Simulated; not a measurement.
# Sb2PrMg2, PBE: a self-consistent calculation at fixed positions

Program: an electronic-structure code (development build), plane waves with its own PAW datasets. The cell is a known structure type with other elements put in, then strained and with its atoms displaced. It was generated, and needn't be a real material.

## Input

Lengths are in Å, energies in eV and positions fractional. Keys for the starting density, mixing and convergence are left out.

```yaml
crystal:
  lattice:
    - [-0.017385, 4.530333, 0.014558]
    - [4.538276, -0.017385, -0.005385]
    - [2.266552, 2.239966, -5.125791]
  atoms:
    - { symbol: Sb, position: [0.392481, 0.364542, 0.227015] }
    - { symbol: Sb, position: [0.616173, 0.645744, 0.752128] }
    - { symbol: Pr, position: [0.998927, 0.011462, 0.000415] }
    - { symbol: Mg, position: [0.759387, 0.267686, 0.465037] }
    - { symbol: Mg, position: [0.207021, 0.735976, 0.515183] }
kpoints:
  mp_grid: { grid: [4, 4, 4], shift: [0.0, 0.0, 0.0] }
magnetization:
  spin_polarized: false
scf:
  occupations: { method: fermi_dirac }
  lower_state_search: "off"
hamiltonian:
  pseudopotentials: { kind: paw }
  xc: pbe
basis:
  ecutwfc: 420
```

## Result

- Free energy: -23749.8354 eV per cell, -4749.9671 eV per atom (its zero depends on the PAW datasets)
- Energy extrapolated to zero smearing: -23749.5849 eV per cell
- Valence electrons: 63
- k-points at the start of the run: 36
- Spin: not polarised

Electrons near each atom are the smooth valence density's integral over a sphere (radii in Å: Sb 1.40, Pr 1.40, Mg 1.40). The spheres may overlap, only waves up to 11 Å⁻¹ are summed, and the values aren't ionic charges.

| Atom | Electrons |
|---|---|
| Sb 1 | 13.59 |
| Sb 2 | 13.59 |
| Pr 3 | 10.50 |
| Mg 4 | 9.38 |
| Mg 5 | 9.37 |

Long-wave Fourier components of the smooth valence density, as its integral over the cell times exp(-iG·r), in electrons:

| h k l | d, Å | Re | Im |
|---|---|---|---|
| 0 0 1 | 5.130 | -5.69 | -0.96 |
| 1 0 0 | 4.154 | -6.18 | 0.80 |
| 0 1 1 | 4.154 | -11.1 | -1.27 |
| 0 1 0 | 4.147 | -7.61 | -0.12 |
| 1 0 1 | 4.134 | -7.63 | -0.59 |
| 1 -1 0 | 3.219 | 10.2 | -1.13 |
| 1 1 1 | 3.194 | 10.4 | -2.60 |
| 1 0 -1 | 2.738 | 10.1 | -1.04 |
| 0 1 2 | 2.734 | 16.0 | 0.77 |
| 1 -1 -1 | 2.734 | 22.2 | 0.88 |
| 0 1 -1 | 2.728 | 20.1 | -1.74 |
| 1 0 2 | 2.721 | 13.4 | 0.64 |
| 1 -1 1 | 2.719 | 16.3 | 2.66 |
| 1 1 0 | 2.715 | 17.5 | 0.94 |

This state isn't known to be the ground state.
